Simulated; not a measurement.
# Co2F4, PBE +U: a self-consistent calculation at fixed positions

Program: an electronic-structure code (development build), plane waves with its own PAW datasets. The cell is a known structure type with other elements put in, at an estimated volume. It was generated, and needn't be a real material.

## Input

Lengths are in Å, energies in eV and positions fractional. Keys for the starting density, mixing and convergence are left out.

```yaml
crystal:
  lattice:
    - [4.8909682, 0.0, 0.0]
    - [0.0, 4.8909682, 0.0]
    - [0.0, 0.0, 3.21508615]
  atoms:
    - { symbol: Co, position: [0.0, 0.0, 0.0], spin: 3.0 }
    - { symbol: Co, position: [0.5, 0.5, 0.5], spin: -3.0 }
    - { symbol: F, position: [0.304, 0.304, 0.0] }
    - { symbol: F, position: [0.696, 0.696, 0.0] }
    - { symbol: F, position: [0.804, 0.196, 0.5] }
    - { symbol: F, position: [0.196, 0.804, 0.5] }
kpoints:
  mp_grid: { grid: [4, 4, 6], shift: [0.5, 0.5, 0.5] }
magnetization:
  spin_polarized: true
scf:
  occupations: { method: fermi_dirac }
hamiltonian:
  pseudopotentials: { kind: paw }
  xc: pbe
  hubbard:
    projectors: all-electron-ortho-atomic
    sites: [{ species: Co, l: d, u_eff: 6.31 }]
basis:
  ecutwfc: 420
```

## Result

- Free energy: -13483.5546 eV per cell, -2247.2591 eV per atom (its zero depends on the PAW datasets)
- Energy extrapolated to zero smearing: -13483.5546 eV per cell
- Valence electrons: 62
- k-points at the start of the run: 18
- Spin: collinear
- Total spin moment of the cell: about 0.0 μB

Electrons near each atom are the smooth valence density's integral over a sphere (radii in Å: Co 1.39, F 0.96). The spheres may overlap, only waves up to 11 Å⁻¹ are summed, and the values aren't ionic charges. The spin moments are the program's own, from other spheres that don't overlap.

| Atom | Electrons | Spin moment, μB |
|---|---|---|
| Co 1 | 16.08 | 2.68 |
| Co 2 | 16.08 | -2.68 |
| F 3 | 6.73 | -0.02 |
| F 4 | 6.73 | -0.02 |
| F 5 | 6.73 | 0.02 |
| F 6 | 6.73 | 0.02 |

Long-wave Fourier components of the smooth valence density, as its integral over the cell times exp(-iG·r), in electrons:

| h k l | d, Å | Re | Im |
|---|---|---|---|
| 1 1 0 | 3.458 | 28.8 | 0.00 |
| 1 -1 0 | 3.458 | 28.8 | 0.00 |
| 0 1 1 | 2.687 | 16.5 | 0.00 |
| 0 1 -1 | 2.687 | 16.5 | 0.00 |
| 1 0 1 | 2.687 | 16.5 | 0.00 |
| 1 0 -1 | 2.687 | 16.5 | 0.00 |
| 0 2 0 | 2.446 | 7.26 | 0.00 |
| 2 0 0 | 2.446 | 7.26 | 0.00 |
| 1 1 1 | 2.355 | -16.6 | 0.00 |
| 1 1 -1 | 2.355 | -16.6 | 0.00 |
| 1 -1 1 | 2.355 | 16.6 | 0.00 |
| 1 -1 -1 | 2.355 | 16.6 | 0.00 |
| 1 2 0 | 2.187 | 10.4 | 0.00 |
| 1 -2 0 | 2.187 | -10.4 | 0.00 |

This state isn't known to be the ground state.
